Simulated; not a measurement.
# S4Tl2In2, r2SCAN: a self-consistent calculation at fixed positions

Program: an electronic-structure code (development build), plane waves with its own PAW datasets. The cell is strained, with displaced atoms. It was generated, and needn't be a real material.

## Input

Lengths are in Å, energies in eV and positions fractional. Keys for the starting density, mixing and convergence are left out.

```yaml
crystal:
  lattice:
    - [3.865445, 0.003278, 0.001843]
    - [-1.929883, 3.379754, 0.046696]
    - [0.007159, 0.213619, 14.916736]
  atoms:
    - { symbol: S, position: [0.297853, 0.66156, 0.577208] }
    - { symbol: S, position: [0.598462, 0.31635, 0.092882] }
    - { symbol: S, position: [0.318119, 0.744854, 0.908362] }
    - { symbol: S, position: [0.666723, 0.350686, 0.398516] }
    - { symbol: Tl, position: [0.283784, 0.69595, 0.207812] }
    - { symbol: Tl, position: [0.707961, 0.444203, 0.752162] }
    - { symbol: In, position: [0.041335, 0.950692, 0.016234] }
    - { symbol: In, position: [0.932877, 0.921846, 0.500594] }
kpoints:
  mp_grid: { grid: [5, 5, 2], shift: [0.0, 0.0, 0.5] }
magnetization:
  spin_polarized: false
scf:
  occupations: { method: cold, width: 0.2438 }
  lower_state_search: "off"
hamiltonian:
  pseudopotentials: { kind: paw }
  xc: r2scan
basis:
  ecutwfc: 500
```

## Result

- Free energy: -37766.8333 eV per cell, -4720.8542 eV per atom (its zero depends on the PAW datasets)
- Energy extrapolated to zero smearing: -37766.8422 eV per cell
- Valence electrons: 76
- k-points at the start of the run: 25
- Spin: not polarised

Electrons near each atom are the smooth valence density's integral over a sphere (radii in Å: S 1.32, Tl 1.40, In 1.40). The spheres may overlap, only waves up to 11 Å⁻¹ are summed, and the values aren't ionic charges.

| Atom | Electrons |
|---|---|
| S 1 | 5.45 |
| S 2 | 5.62 |
| S 3 | 5.37 |
| S 4 | 5.27 |
| Tl 5 | 11.25 |
| Tl 6 | 11.14 |
| In 7 | 11.70 |
| In 8 | 11.50 |

Long-wave Fourier components of the smooth valence density, as the integral over the cell of the density times exp(-iG·r), in electrons:

| h k l | d, Å | Re | Im |
|---|---|---|---|
| 0 0 1 | 14.912 | 3.24 | -1.59 |
| 0 0 2 | 7.456 | 10.4 | -7.04 |
| 0 0 3 | 4.971 | -8.40 | -5.60 |
| 0 0 4 | 3.728 | 20.1 | 2.07 |
| 0 1 0 | 3.380 | 0.20 | 11.5 |
| 1 0 0 | 3.358 | 5.28 | -0.24 |
| 1 -1 0 | 3.353 | 0.93 | -10.9 |
| 0 1 1 | 3.317 | 5.36 | -4.10 |
| 1 0 1 | 3.287 | -10.4 | -7.64 |
| 1 -1 -1 | 3.281 | -8.82 | -7.52 |
| 0 1 -1 | 3.277 | -2.27 | 4.78 |
| 1 0 -1 | 3.266 | 7.96 | -7.51 |
| 1 -1 1 | 3.262 | 2.70 | -0.54 |
| 0 1 2 | 3.112 | 24.3 | 3.53 |

This state isn't known to be the ground state.
